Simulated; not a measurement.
# Y4Zr2Zn4C2, PBE: a self-consistent calculation at fixed positions

Program: an electronic-structure code (development build), plane waves with its own PAW datasets. The cell is a known structure type with other elements put in, at an estimated volume. It was generated, and needn't be a real material.

## Input

Lengths are in Å, energies in eV and positions fractional. Keys for the starting density, mixing and convergence are left out.

```yaml
crystal:
  lattice:
    - [6.887212, 0.0, 0.0]
    - [0.0, 6.887212, 0.0]
    - [0.0, 0.0, 4.156796]
  atoms:
    - { symbol: "Y", position: [0.17653, 0.67653, 0.5] }
    - { symbol: "Y", position: [0.32347, 0.17653, 0.5] }
    - { symbol: "Y", position: [0.82347, 0.32347, 0.5] }
    - { symbol: "Y", position: [0.67653, 0.82347, 0.5] }
    - { symbol: Zr, position: [0.0, 0.0, 0.0] }
    - { symbol: Zr, position: [0.5, 0.5, 0.0] }
    - { symbol: Zn, position: [0.62546, 0.12546, 0.0] }
    - { symbol: Zn, position: [0.87454, 0.62546, 0.0] }
    - { symbol: Zn, position: [0.37454, 0.87454, 0.0] }
    - { symbol: Zn, position: [0.12546, 0.37454, 0.0] }
    - { symbol: C, position: [0.0, 0.0, 0.5] }
    - { symbol: C, position: [0.5, 0.5, 0.5] }
kpoints:
  mp_grid: { grid: [3, 3, 4], shift: [0.0, 0.0, 0.5] }
magnetization:
  spin_polarized: false
scf:
  occupations: { method: fermi_dirac }
  lower_state_search: "off"
hamiltonian:
  pseudopotentials: { kind: paw }
  xc: pbe
basis:
  ecutwfc: 420
```

## Result

- Free energy: -37541.5098 eV per cell, -3128.4592 eV per atom (its zero depends on the PAW datasets)
- Energy extrapolated to zero smearing: -37541.3522 eV per cell
- Valence electrons: 124
- k-points at the start of the run: 6
- Spin: not polarised

Electrons near each atom are the smooth valence density's integral over a sphere (radii in Å: Y 1.40, Zr 1.40, Zn 1.40, C 1.06). The spheres may overlap, only waves up to 11 Å⁻¹ are summed, and the values aren't ionic charges.

| Atom | Electrons |
|---|---|
| Y 1 | 9.08 |
| Y 2 | 9.08 |
| Y 3 | 9.08 |
| Y 4 | 9.08 |
| Zr 5 | 10.60 |
| Zr 6 | 10.60 |
| Zn 7 | 11.63 |
| Zn 8 | 11.63 |
| Zn 9 | 11.63 |
| Zn 10 | 11.63 |
| C 11 | 3.93 |
| C 12 | 3.93 |

Long-wave Fourier components of the smooth valence density, as its integral over the cell times exp(-iG·r), in electrons:

| h k l | d, Å | Re | Im |
|---|---|---|---|
| 1 1 0 | 4.870 | -2.25 | 0.00 |
| 1 -1 0 | 4.870 | -2.25 | 0.00 |
| 0 0 1 | 4.157 | 20.2 | 0.00 |
| 0 2 0 | 3.444 | 4.38 | 0.00 |
| 2 0 0 | 3.444 | 4.38 | 0.00 |
| 1 1 1 | 3.162 | -5.40 | 0.00 |
| 1 1 -1 | 3.162 | -5.40 | 0.00 |
| 1 -1 1 | 3.162 | -5.40 | 0.00 |
| 1 -1 -1 | 3.162 | -5.40 | 0.00 |
| 1 2 0 | 3.080 | 8.80 | 0.00 |
| 1 -2 0 | 3.080 | -8.80 | 0.00 |
| 2 1 0 | 3.080 | -8.80 | 0.00 |
| 2 -1 0 | 3.080 | 8.80 | 0.00 |
| 0 2 1 | 2.652 | 16.6 | 0.00 |

This state isn't known to be the ground state.
